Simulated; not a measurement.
# Be3CdNPb2Cl2F2, r2SCAN: a self-consistent calculation at fixed positions

Program: an electronic-structure code (development build), plane waves with its own PAW datasets. The cell is a stack of two films. It was generated, and needn't be a real material.

## Input

Lengths are in Å, energies in eV and positions fractional. Keys for the starting density, mixing and convergence are left out.

```yaml
crystal:
  lattice:
    - [3.837827, -0.039496, -0.014334]
    - [0.039496, -4.034511, -0.122051]
    - [-0.041671, 0.354818, 11.276512]
  atoms:
    - { symbol: Be, position: [0.763867, 0.130897, 0.246868] }
    - { symbol: Be, position: [0.259282, 0.182269, 0.074057] }
    - { symbol: Be, position: [0.297774, 0.679448, 0.2353] }
    - { symbol: Cd, position: [0.783003, 0.697542, 0.074837] }
    - { symbol: "N", position: [0.276603, 0.126965, 0.230429] }
    - { symbol: Pb, position: [0.667123, 0.016806, 0.805781] }
    - { symbol: Pb, position: [0.200146, 0.481048, 0.526445] }
    - { symbol: Cl, position: [0.657326, 0.013606, 0.413596] }
    - { symbol: Cl, position: [0.169001, 0.532451, 0.906775] }
    - { symbol: F, position: [0.658216, 0.504018, 0.649001] }
    - { symbol: F, position: [0.206869, 0.028283, 0.667588] }
kpoints:
  mp_grid: { grid: [5, 5, 2], shift: [0.0, 0.0, 0.5] }
magnetization:
  spin_polarized: false
scf:
  occupations: { method: methfessel_paxton, width: 0.0431 }
  lower_state_search: "off"
hamiltonian:
  pseudopotentials: { kind: paw }
  xc: r2scan
basis:
  ecutwfc: 500
```

## Result

- Free energy: -36562.2241 eV per cell, -3323.8386 eV per atom (its zero depends on the PAW datasets)
- Energy extrapolated to zero smearing: -36562.2239 eV per cell
- Valence electrons: 87
- k-points at the start of the run: 25
- Spin: not polarised

Electrons near each atom are the smooth valence density's integral over a sphere (radii in Å: Be 1.31, Cd 1.40, N 1.02, Pb 1.40, Cl 1.28, F 0.96). The spheres may overlap, only waves up to 11 Å⁻¹ are summed, and the values aren't ionic charges.

| Atom | Electrons |
|---|---|
| Be 1 | 2.13 |
| Be 2 | 1.87 |
| Be 3 | 1.81 |
| Cd 4 | 18.92 |
| N 5 | 4.88 |
| Pb 6 | 11.83 |
| Pb 7 | 11.83 |
| Cl 8 | 6.34 |
| Cl 9 | 6.32 |
| F 10 | 6.73 |
| F 11 | 6.72 |

Long-wave Fourier components of the smooth valence density, as its integral over the cell times exp(-iG·r), in electrons:

| h k l | d, Å | Re | Im |
|---|---|---|---|
| 0 0 1 | 11.260 | 3.58 | 8.28 |
| 0 0 2 | 5.630 | 5.73 | -14.8 |
| 0 1 0 | 4.028 | -1.42 | 8.75 |
| 0 1 -1 | 3.869 | -3.39 | 12.7 |
| 1 0 0 | 3.837 | -1.42 | 8.71 |
| 0 0 3 | 3.753 | -3.85 | -9.05 |
| 0 1 1 | 3.721 | 6.01 | 15.8 |
| 1 0 -1 | 3.639 | 1.67 | 19.4 |
| 1 0 1 | 3.625 | 4.96 | 13.3 |
| 0 1 -2 | 3.376 | -29.3 | -0.96 |
| 0 1 2 | 3.185 | -10.3 | 21.4 |
| 1 0 -2 | 3.180 | 4.58 | 4.40 |
| 1 0 2 | 3.161 | 10.4 | -3.33 |
| 0 1 -3 | 2.834 | -13.1 | 11.6 |

This state isn't known to be the ground state.
